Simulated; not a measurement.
# HoNi3, PBE: a self-consistent calculation at fixed positions

Program: an electronic-structure code (development build), plane waves with its own PAW datasets. The cell is a known structure type with other elements put in, at an estimated volume. It was generated, and needn't be a real material.

## Input

Lengths are in Å, energies in eV and positions fractional. Keys for the starting density, mixing and convergence are left out.

```yaml
crystal:
  lattice:
    - [3.93722819, 0.0, 0.0]
    - [0.0, 3.93722819, 0.0]
    - [0.0, 0.0, 3.93722819]
  atoms:
    - { symbol: Ho, position: [0.0, 0.0, 0.0], spin: 4, spin_axis: [1.0, 0.0, 0.0] }
    - { symbol: Ni, position: [0.0, 0.5, 0.5], spin: 2, spin_axis: [1.0, 0.0, 0.0] }
    - { symbol: Ni, position: [0.5, 0.0, 0.5], spin: 2, spin_axis: [1.0, 0.0, 0.0] }
    - { symbol: Ni, position: [0.5, 0.5, 0.0], spin: 2, spin_axis: [1.0, 0.0, 0.0] }
kpoints:
  mp_grid: { grid: [5, 5, 5], shift: [0.0, 0.0, 0.0] }
magnetization:
  noncollinear: true
  spin_orbit: false
  spin_spiral: { q: [0.0, 0.0, 0.0] }
scf:
  occupations: { method: fermi_dirac }
hamiltonian:
  pseudopotentials: { kind: paw }
  xc: pbe
basis:
  ecutwfc: 420
```

## Result

- Free energy: -28839.0938 eV per cell, -7209.7734 eV per atom (its zero depends on the PAW datasets)
- Energy extrapolated to zero smearing: -28839.0064 eV per cell
- Valence electrons: 75
- k-points at the start of the run: 10
- Spin: spinor wavefunctions

Electrons near each atom are the smooth valence density's integral over a sphere (radii in Å: Ho 1.40, Ni 1.38). The spheres may overlap, only waves up to 11 Å⁻¹ are summed, and the values aren't ionic charges. The spin moments are the program's own, under a smooth weight round each atom that overlaps its neighbours', so an atom can show some of a neighbour's spin and they needn't add up to the total. Each is in the spiral's frame at its atom.

| Atom | Electrons | Spin moment (x, y, z), μB |
|---|---|---|
| Ho 1 | 19.05 | 3.68, 0.00, 0.00 |
| Ni 2 | 17.47 | 0.19, 0.00, 0.00 |
| Ni 3 | 17.47 | 0.19, 0.00, 0.00 |
| Ni 4 | 17.47 | 0.19, 0.00, 0.00 |

Long-wave Fourier components of the smooth valence density, as its integral over the cell times exp(-iG·r), in electrons:

| h k l | d, Å | Re | Im |
|---|---|---|---|
| 0 0 1 | 3.937 | 0.63 | 0.00 |
| 0 1 0 | 3.937 | 0.63 | 0.00 |
| 1 0 0 | 3.937 | 0.63 | 0.00 |
| 0 1 1 | 2.784 | -0.34 | 0.00 |
| 0 1 -1 | 2.784 | -0.34 | 0.00 |
| 1 0 1 | 2.784 | -0.34 | 0.00 |
| 1 0 -1 | 2.784 | -0.34 | 0.00 |
| 1 1 0 | 2.784 | -0.34 | 0.00 |
| 1 -1 0 | 2.784 | -0.34 | 0.00 |
| 1 1 1 | 2.273 | 45.3 | 0.00 |
| 1 1 -1 | 2.273 | 45.3 | 0.00 |
| 1 -1 1 | 2.273 | 45.3 | 0.00 |
| 1 -1 -1 | 2.273 | 45.3 | 0.00 |
| 0 0 2 | 1.969 | 40.1 | 0.00 |

A later search on this cell and these settings reached a state 9.9 meV per atom lower, so the state above isn't the ground state. An open f shell has many self-consistent states, and a run often ends in a higher one.
